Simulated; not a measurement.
# O6F2Cr4B2, a composed functional: a self-consistent calculation at fixed positions

Program: an electronic-structure code (development build), plane waves with its own PAW datasets. The cell is a known structure type with other elements put in, at an estimated volume. It was generated, and needn't be a real material.

## Input

Lengths are in Å, energies in eV and positions fractional. Keys for the starting density, mixing and convergence are left out.

```yaml
crystal:
  lattice:
    - [4.03918, 2.332499, 0.0]
    - [4.03918, -2.332499, 0.0]
    - [2.685028, 0.0, -8.73869]
  atoms:
    - { symbol: O, position: [0.0608, 0.9392, 0.25] }
    - { symbol: O, position: [0.9392, 0.0608, 0.75] }
    - { symbol: F, position: [0.5, 0.0, 0.0] }
    - { symbol: F, position: [0.0, 0.5, 0.5] }
    - { symbol: Cr, position: [0.4378, 0.9356, 0.1814] }
    - { symbol: Cr, position: [0.0644, 0.5622, 0.3186] }
    - { symbol: Cr, position: [0.5622, 0.0644, 0.8186] }
    - { symbol: Cr, position: [0.9356, 0.4378, 0.6814] }
    - { symbol: B, position: [0.7503, 0.2497, 0.25] }
    - { symbol: B, position: [0.2497, 0.7503, 0.75] }
    - { symbol: O, position: [0.5602, 0.7486, 0.7522] }
    - { symbol: O, position: [0.2514, 0.4398, 0.7478] }
    - { symbol: O, position: [0.4398, 0.2514, 0.2478] }
    - { symbol: O, position: [0.7486, 0.5602, 0.2522] }
kpoints:
  mp_grid: { grid: [5, 5, 2], shift: [0.0, 0.0, 0.0] }
magnetization:
  spin_polarized: false
scf:
  occupations: { method: fermi_dirac, width: 0.0732 }
  lower_state_search: "off"
hamiltonian:
  pseudopotentials: { kind: paw }
  xc: { exchange: r2scan, correlation: pbe }
basis:
  ecutwfc: 500
```

## Result

- Free energy: -18860.3833 eV per cell, -1347.1702 eV per atom (its zero depends on the PAW datasets)
- Energy extrapolated to zero smearing: -18860.3370 eV per cell
- Valence electrons: 112
- k-points at the start of the run: 18
- Spin: not polarised

Electrons near each atom are the smooth valence density's integral over a sphere (radii in Å: O 0.95, F 0.96, Cr 1.40, B 1.15). The spheres may overlap, only waves up to 11 Å⁻¹ are summed, and the values aren't ionic charges.

| Atom | Electrons |
|---|---|
| O 1 | 6.12 |
| O 2 | 6.12 |
| F 3 | 7.17 |
| F 4 | 7.17 |
| Cr 5 | 16.80 |
| Cr 6 | 16.80 |
| Cr 7 | 16.80 |
| Cr 8 | 16.80 |
| B 9 | 4.54 |
| B 10 | 4.54 |
| O 11 | 6.09 |
| O 12 | 6.09 |
| O 13 | 6.09 |
| O 14 | 6.09 |

Long-wave Fourier components of the smooth valence density, as its integral over the cell times exp(-iG·r), in electrons:

| h k l | d, Å | Re | Im |
|---|---|---|---|
| 0 0 2 | 4.369 | -52.5 | 0.00 |
| 0 1 0 | 3.993 | -0.24 | 0.00 |
| 1 0 0 | 3.993 | -0.24 | 0.00 |
| 1 1 0 | 3.861 | -35.9 | 0.00 |
| 0 1 1 | 3.860 | 37.9 | 0.00 |
| 1 0 1 | 3.860 | -37.9 | 0.00 |
| 0 1 -1 | 3.440 | 18.3 | 0.00 |
| 1 0 -1 | 3.440 | -18.3 | 0.00 |
| 1 1 2 | 3.437 | -20.0 | 0.00 |
| 0 1 -2 | 2.747 | 0.29 | 0.00 |
| 1 0 -2 | 2.747 | 0.29 | 0.00 |
| 1 1 -2 | 2.546 | 19.6 | 0.00 |
| 0 1 3 | 2.544 | -20.3 | 0.00 |
| 1 0 3 | 2.544 | 20.3 | 0.00 |

This state isn't known to be the ground state.
